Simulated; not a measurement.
# ReK3, r2SCAN: a self-consistent calculation at fixed positions

Program: an electronic-structure code (development build), plane waves with its own PAW datasets. The cell is a known structure type with other elements put in, then strained and with its atoms displaced. It was generated, and needn't be a real material.

## Input

Lengths are in Å, energies in eV and positions fractional. Keys for the starting density, mixing and convergence are left out.

```yaml
crystal:
  lattice:
    - [-0.011509, 3.948849, 4.02664]
    - [4.183659, -0.032591, 4.047722]
    - [4.072052, 3.858324, 0.079017]
  atoms:
    - { symbol: Re, position: [0.994764, 0.996343, 0.995176] }
    - { symbol: K, position: [0.484347, 0.50302, 0.513803] }
    - { symbol: K, position: [0.236547, 0.250535, 0.253474] }
    - { symbol: K, position: [0.747337, 0.743212, 0.757633] }
kpoints:
  mp_grid: { grid: [4, 4, 4], shift: [0.5, 0.0, 0.0] }
magnetization:
  spin_polarized: false
scf:
  occupations: { method: fermi_dirac }
  lower_state_search: "off"
hamiltonian:
  pseudopotentials: { kind: paw }
  xc: r2scan
basis:
  ecutwfc: 500
```

## Result

- Free energy: -15500.9185 eV per cell, -3875.2296 eV per atom (its zero depends on the PAW datasets)
- Energy extrapolated to zero smearing: -15500.7621 eV per cell
- Valence electrons: 42
- k-points at the start of the run: 32
- Spin: not polarised

Electrons near each atom are the smooth valence density's integral over a sphere (radii in Å: Re 1.40, K 1.40). The spheres may overlap, only waves up to 11 Å⁻¹ are summed, and the values aren't ionic charges.

| Atom | Electrons |
|---|---|
| Re 1 | 13.29 |
| K 2 | 7.86 |
| K 3 | 7.90 |
| K 4 | 7.90 |

Long-wave Fourier components of the smooth valence density, as its integral over the cell times exp(-iG·r), in electrons:

| h k l | d, Å | Re | Im |
|---|---|---|---|
| 0 1 0 | 4.695 | 4.69 | 0.39 |
| 1 0 0 | 4.667 | 5.47 | -0.26 |
| 1 1 1 | 4.647 | 4.61 | 1.05 |
| 0 0 1 | 4.528 | 5.08 | 0.92 |
| 0 1 1 | 4.131 | 4.48 | 0.10 |
| 1 1 0 | 3.996 | 4.38 | 0.21 |
| 1 0 1 | 3.918 | 4.30 | 0.54 |
| 1 2 1 | 2.909 | 22.5 | 1.27 |
| 1 -1 0 | 2.888 | 22.3 | 0.94 |
| 1 0 -1 | 2.837 | 21.9 | 1.70 |
| 2 1 1 | 2.819 | 21.7 | 2.15 |
| 1 1 2 | 2.800 | 21.6 | 0.45 |
| 0 1 -1 | 2.777 | 21.5 | 0.77 |
| 0 2 1 | 2.507 | 2.65 | 1.02 |

This state isn't known to be the ground state.
